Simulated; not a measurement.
# Hg2Cl8AuK2, a composed functional: a self-consistent calculation at fixed positions

Program: an electronic-structure code (development build), plane waves with its own PAW datasets. The cell is a known structure type with other elements put in, then strained and with its atoms displaced. It was generated, and needn't be a real material.

## Input

Lengths are in Å, energies in eV and positions fractional. Keys for the starting density, mixing and convergence are left out.

```yaml
crystal:
  lattice:
    - [5.518833, 3.271212, -0.15406]
    - [5.542012, -3.310128, 0.052624]
    - [3.325338, 0.268766, -9.223368]
  atoms:
    - { symbol: Hg, position: [0.126427, 0.11861, 0.576157] }
    - { symbol: Hg, position: [0.845602, 0.873699, 0.377811] }
    - { symbol: Cl, position: [0.920033, 0.909636, 0.690512] }
    - { symbol: Cl, position: [0.080598, 0.092877, 0.313495] }
    - { symbol: Cl, position: [0.918102, 0.37286, 0.826655] }
    - { symbol: Cl, position: [0.610105, 0.124282, 0.128494] }
    - { symbol: Cl, position: [0.054744, 0.612419, 0.158399] }
    - { symbol: Cl, position: [0.43333, 0.882322, 0.844067] }
    - { symbol: Au, position: [0.970425, 0.952307, 0.015316] }
    - { symbol: K, position: [0.372889, 0.347142, 0.84701] }
    - { symbol: K, position: [0.619676, 0.65598, 0.177296] }
    - { symbol: Cl, position: [0.34503, 0.337313, 0.502146] }
    - { symbol: Cl, position: [0.616114, 0.637328, 0.516712] }
kpoints:
  mp_grid: { grid: [4, 3, 2], shift: [0.5, 0.0, 0.0] }
magnetization:
  spin_polarized: false
scf:
  occupations: { method: fermi_dirac, width: 0.0176 }
  lower_state_search: "off"
hamiltonian:
  pseudopotentials: { kind: paw }
  xc: { exchange: { slater: 0.68, rpbe: 0.32 }, correlation: lda }
basis:
  ecutwfc: 420
```

## Result

- Free energy: -51834.5248 eV per cell, -3987.2711 eV per atom (its zero depends on the PAW datasets)
- Energy extrapolated to zero smearing: -51834.5236 eV per cell
- Valence electrons: 133
- k-points at the start of the run: 12
- Spin: not polarised

Electrons near each atom are the smooth valence density's integral over a sphere (radii in Å: Hg 1.40, Cl 1.28, Au 1.40, K 1.40). The spheres may overlap, only waves up to 11 Å⁻¹ are summed, and the values aren't ionic charges.

| Atom | Electrons |
|---|---|
| Hg 1 | 18.78 |
| Hg 2 | 18.51 |
| Cl 3 | 6.32 |
| Cl 4 | 6.22 |
| Cl 5 | 6.15 |
| Cl 6 | 6.49 |
| Cl 7 | 6.40 |
| Cl 8 | 6.14 |
| Au 9 | 18.12 |
| K 10 | 7.84 |
| K 11 | 7.88 |
| Cl 12 | 6.25 |
| Cl 13 | 6.15 |

Long-wave Fourier components of the smooth valence density, as its integral over the cell times exp(-iG·r), in electrons:

| h k l | d, Å | Re | Im |
|---|---|---|---|
| 0 0 1 | 9.179 | -7.29 | -4.71 |
| 0 1 0 | 5.622 | 34.8 | 4.28 |
| 1 0 0 | 5.482 | 30.3 | 5.91 |
| 1 1 1 | 5.389 | 28.0 | 13.8 |
| 1 0 1 | 5.287 | 15.1 | 1.55 |
| 1 1 0 | 5.184 | 4.66 | 6.20 |
| 0 1 1 | 5.114 | 14.1 | 2.17 |
| 0 0 2 | 4.590 | 13.7 | -0.77 |
| 0 1 -1 | 4.528 | -21.9 | 8.51 |
| 1 0 -1 | 4.283 | -21.4 | 8.21 |
| 1 1 2 | 4.249 | -4.12 | -4.08 |
| 1 0 2 | 4.016 | 1.90 | -8.66 |
| 1 1 -1 | 3.961 | -4.43 | 10.8 |
| 0 1 2 | 3.819 | 8.11 | -4.10 |

This state isn't known to be the ground state.
